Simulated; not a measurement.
# HfGe6Fe6, PBE: a self-consistent calculation at fixed positions

Program: an electronic-structure code (development build), plane waves with its own PAW datasets. The cell is a crystal's, with a point defect. It was generated, and needn't be a real material.

## Input

Lengths are in Å, energies in eV and positions fractional. Keys for the starting density, mixing and convergence are left out.

```yaml
crystal:
  lattice:
    - [4.995672, -0.070465, -0.067959]
    - [-2.558861, 4.352819, 0.011034]
    - [-0.108396, -0.042261, 8.084631]
  atoms:
    - { symbol: Hf, position: [0.965232, 0.01835, 0.983135] }
    - { symbol: Ge, position: [0.371965, 0.673606, 0.501802] }
    - { symbol: Ge, position: [0.61906, 0.327902, 0.51509] }
    - { symbol: Ge, position: [0.299277, 0.673474, 0.988164] }
    - { symbol: Ge, position: [0.70615, 0.288973, 0.020495] }
    - { symbol: Fe, position: [0.012479, 0.004708, 0.354105] }
    - { symbol: Ge, position: [0.029529, 0.962485, 0.674336] }
    - { symbol: Ge, position: [0.486636, 0.983263, 0.259396] }
    - { symbol: Fe, position: [0.519748, 0.590872, 0.257864] }
    - { symbol: Fe, position: [0.04563, 0.552781, 0.264664] }
    - { symbol: Fe, position: [0.039815, 0.54011, 0.770459] }
    - { symbol: Fe, position: [0.521966, 0.476925, 0.763474] }
    - { symbol: Fe, position: [0.531517, 0.015544, 0.722741] }
kpoints:
  mp_grid: { grid: [4, 4, 3], shift: [0.5, 0.5, 0.0] }
magnetization:
  spin_polarized: false
scf:
  occupations: { method: fermi_dirac }
  lower_state_search: "off"
hamiltonian:
  pseudopotentials: { kind: paw }
  xc: pbe
basis:
  ecutwfc: 420
```

## Result

- Free energy: -68368.5864 eV per cell, -5259.1220 eV per atom (its zero depends on the PAW datasets)
- Energy extrapolated to zero smearing: -68368.2758 eV per cell
- Valence electrons: 206
- k-points at the start of the run: 24
- Spin: not polarised

Electrons near each atom are the smooth valence density's integral over a sphere (radii in Å: Hf 1.40, Ge 1.40, Fe 1.40). The spheres may overlap, only waves up to 11 Å⁻¹ are summed, and the values aren't ionic charges.

| Atom | Electrons |
|---|---|
| Hf 1 | 24.15 |
| Ge 2 | 13.52 |
| Ge 3 | 13.37 |
| Ge 4 | 13.72 |
| Ge 5 | 13.56 |
| Fe 6 | 15.72 |
| Ge 7 | 13.36 |
| Ge 8 | 13.97 |
| Fe 9 | 16.43 |
| Fe 10 | 16.32 |
| Fe 11 | 16.50 |
| Fe 12 | 16.19 |
| Fe 13 | 16.38 |

Long-wave Fourier components of the smooth valence density, as its integral over the cell times exp(-iG·r), in electrons:

| h k l | d, Å | Re | Im |
|---|---|---|---|
| 0 0 1 | 8.082 | 6.57 | 4.68 |
| 1 -1 0 | 4.376 | -7.56 | 6.89 |
| 0 1 0 | 4.316 | 1.00 | 12.0 |
| 1 0 0 | 4.270 | -3.03 | -0.89 |
| 0 0 2 | 4.041 | -21.4 | 10.6 |
| 1 -1 -1 | 3.878 | -11.7 | 10.8 |
| 0 1 -1 | 3.825 | -3.13 | -4.97 |
| 1 0 -1 | 3.821 | 20.8 | 6.83 |
| 1 -1 1 | 3.819 | 8.35 | 10.6 |
| 0 1 1 | 3.790 | 14.2 | -4.04 |
| 1 0 1 | 3.731 | 16.5 | 5.11 |
| 1 -1 -2 | 2.996 | 16.3 | -1.94 |
| 1 0 -2 | 2.978 | 4.80 | -7.02 |
| 0 1 -2 | 2.966 | 19.4 | -12.0 |

This state isn't known to be the ground state.
